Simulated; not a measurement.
# O2Mo4Sn4, r2SCAN +U: a self-consistent calculation at fixed positions

Program: an electronic-structure code (development build), plane waves with its own PAW datasets. The cell is a known structure type with other elements put in, at an estimated volume. It was generated, and needn't be a real material.

## Input

Lengths are in Å, energies in eV and positions fractional. Keys for the starting density, mixing and convergence are left out.

```yaml
crystal:
  lattice:
    - [4.82187856, 4.18905936, 0.0]
    - [4.82187856, -4.18905936, 0.0]
    - [0.72347865, 0.0, -5.21386398]
  atoms:
    - { symbol: O, position: [0.392, 0.392, 0.697] }
    - { symbol: O, position: [0.608, 0.608, 0.303] }
    - { symbol: Mo, position: [0.854, 0.496, 0.801] }
    - { symbol: Mo, position: [0.504, 0.146, 0.199] }
    - { symbol: Mo, position: [0.146, 0.504, 0.199] }
    - { symbol: Mo, position: [0.496, 0.854, 0.801] }
    - { symbol: Sn, position: [0.2964, 0.7036, 0.5] }
    - { symbol: Sn, position: [0.7036, 0.2964, 0.5] }
    - { symbol: Sn, position: [0.2167, 0.2167, 0.9857] }
    - { symbol: Sn, position: [0.7833, 0.7833, 0.0143] }
kpoints:
  mp_grid: { grid: [3, 3, 4], shift: [0.5, 0.5, 0.5] }
magnetization:
  spin_polarized: false
scf:
  occupations: { method: fermi_dirac, width: 0.019 }
  lower_state_search: "off"
hamiltonian:
  pseudopotentials: { kind: paw }
  xc: r2scan
  hubbard:
    projectors: all-electron-ortho-atomic
    sites: [{ species: Mo, l: d, u_eff: 2.14 }]
basis:
  ecutwfc: 500
```

## Result

- Free energy: -45129.2668 eV per cell, -4512.9267 eV per atom (its zero depends on the PAW datasets)
- Energy extrapolated to zero smearing: -45129.2622 eV per cell
- Valence electrons: 124
- k-points at the start of the run: 12
- Spin: not polarised

Electrons near each atom are the smooth valence density's integral over a sphere (radii in Å: O 0.95, Mo 1.40, Sn 1.40). The spheres may overlap, only waves up to 11 Å⁻¹ are summed, and the values aren't ionic charges.

| Atom | Electrons |
|---|---|
| O 1 | 5.65 |
| O 2 | 5.65 |
| Mo 3 | 12.87 |
| Mo 4 | 12.87 |
| Mo 5 | 12.87 |
| Mo 6 | 12.87 |
| Sn 7 | 12.54 |
| Sn 8 | 12.54 |
| Sn 9 | 13.09 |
| Sn 10 | 13.09 |

Eigenvalues of the Hubbard occupation matrices (for one spin):

- Mo 3 4d: 0.20 0.53 0.64 0.67 0.72
- Mo 4 4d: 0.20 0.53 0.64 0.67 0.72
- Mo 5 4d: 0.20 0.53 0.64 0.67 0.72
- Mo 6 4d: 0.20 0.53 0.64 0.67 0.72

Long-wave Fourier components of the smooth valence density, as its integral over the cell times exp(-iG·r), in electrons:

| h k l | d, Å | Re | Im |
|---|---|---|---|
| 0 1 0 | 6.299 | -20.0 | 0.00 |
| 1 0 0 | 6.299 | -20.0 | 0.00 |
| 0 0 1 | 5.214 | 10.7 | 0.00 |
| 1 1 0 | 4.776 | -21.5 | 0.00 |
| 0 1 1 | 4.208 | 3.34 | 0.00 |
| 1 0 1 | 4.208 | 3.34 | 0.00 |
| 1 -1 0 | 4.189 | -11.8 | 0.00 |
| 0 1 -1 | 3.849 | 16.2 | 0.00 |
| 1 0 -1 | 3.849 | 16.2 | 0.00 |
| 1 1 1 | 3.791 | -24.2 | 0.00 |
| 1 1 -1 | 3.303 | -59.0 | 0.00 |
| 1 -1 1 | 3.266 | 22.3 | 0.00 |
| 1 -1 -1 | 3.266 | 22.3 | 0.00 |
| 0 2 0 | 3.149 | -16.0 | 0.00 |

This state isn't known to be the ground state.
